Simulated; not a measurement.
# Ni2Au6H4, PBE +U: a self-consistent calculation at fixed positions

Program: an electronic-structure code (development build), plane waves with its own PAW datasets. The cell is a known structure type with other elements put in, then strained and with its atoms displaced. It was generated, and needn't be a real material.

## Input

Lengths are in Å, energies in eV and positions fractional. Keys for the starting density, mixing and convergence are left out.

```yaml
crystal:
  lattice:
    - [4.453016, 0.004449, -0.003643]
    - [0.0053, 5.169939, -0.037911]
    - [-0.005821, -0.050862, 6.959847]
  atoms:
    - { symbol: Ni, position: [0.260887, 0.488354, 0.575873] }
    - { symbol: Ni, position: [0.757215, 0.483792, 0.419901] }
    - { symbol: Au, position: [0.242385, 0.204468, 0.790882] }
    - { symbol: Au, position: [0.260832, 0.806959, 0.797217] }
    - { symbol: Au, position: [0.73323, 0.780729, 0.226342] }
    - { symbol: Au, position: [0.759293, 0.217569, 0.208819] }
    - { symbol: Au, position: [0.007888, 0.993174, 0.002316] }
    - { symbol: Au, position: [0.498355, 0.980181, 0.998006] }
    - { symbol: H, position: [0.260933, 0.013204, 0.382918] }
    - { symbol: H, position: [0.770578, 0.987459, 0.616019] }
    - { symbol: H, position: [0.234937, 0.506645, 0.118656] }
    - { symbol: H, position: [0.763788, 0.515547, 0.870763] }
  symmetry: { detect: false, time_reversal: true }
kpoints:
  mp_grid: { grid: [4, 4, 3], shift: [0.0, 0.0, 0.0] }
magnetization:
  spin_polarized: true
scf:
  occupations: { method: tetrahedron }
  lower_state_search: "off"
hamiltonian:
  pseudopotentials: { kind: paw }
  xc: pbe
  hubbard:
    projectors: all-electron-ortho-atomic
    sites: [{ species: Ni, l: d, u_eff: 3.84 }]
basis:
  ecutwfc: 420
```

## Result

- Free energy: -90588.0323 eV per cell, -7549.0027 eV per atom (its zero depends on the PAW datasets)
- Valence electrons: 154
- k-points at the start of the run: 26
- Spin: collinear
- Total spin moment of the cell: about 3.6 μB

Electrons near each atom are the smooth valence density's integral over a sphere (radii in Å: Ni 1.38, Au 1.40, H 0.66). The spheres may overlap, only waves up to 11 Å⁻¹ are summed, and the values aren't ionic charges. The spin moments are the program's own, from other spheres that don't overlap.

| Atom | Electrons | Spin moment, μB |
|---|---|---|
| Ni 1 | 18.00 | 0.89 |
| Ni 2 | 18.73 | 0.86 |
| Au 3 | 19.66 | 0.08 |
| Au 4 | 20.40 | 0.06 |
| Au 5 | 19.09 | 0.10 |
| Au 6 | 19.30 | 0.10 |
| Au 7 | 20.59 | 0.03 |
| Au 8 | 20.81 | 0.04 |
| H 9 | 0.47 | 0.32 |
| H 10 | 0.49 | 0.36 |
| H 11 | 0.48 | 0.31 |
| H 12 | 0.48 | 0.29 |

Long-wave Fourier components of the smooth valence density, as its integral over the cell times exp(-iG·r), in electrons:

| h k l | d, Å | Re | Im |
|---|---|---|---|
| 0 0 1 | 6.959 | 20.7 | -0.97 |
| 0 1 0 | 5.170 | 15.8 | -0.40 |
| 1 0 0 | 4.453 | -1.19 | -0.93 |
| 0 1 -1 | 4.179 | 56.8 | 0.25 |
| 0 1 1 | 4.121 | 57.5 | 7.26 |
| 1 0 -1 | 3.754 | -64.8 | -1.96 |
| 1 0 1 | 3.748 | 65.2 | -3.32 |
| 0 0 2 | 3.480 | -3.74 | 3.85 |
| 1 1 0 | 3.377 | 0.06 | -8.29 |
| 1 -1 0 | 3.370 | 0.12 | 0.64 |
| 1 1 -1 | 3.051 | 2.67 | -2.83 |
| 1 -1 1 | 3.043 | -2.10 | 1.50 |
| 1 1 1 | 3.026 | -0.69 | -4.50 |
| 1 -1 -1 | 3.024 | -1.35 | -2.18 |

This state isn't known to be the ground state.
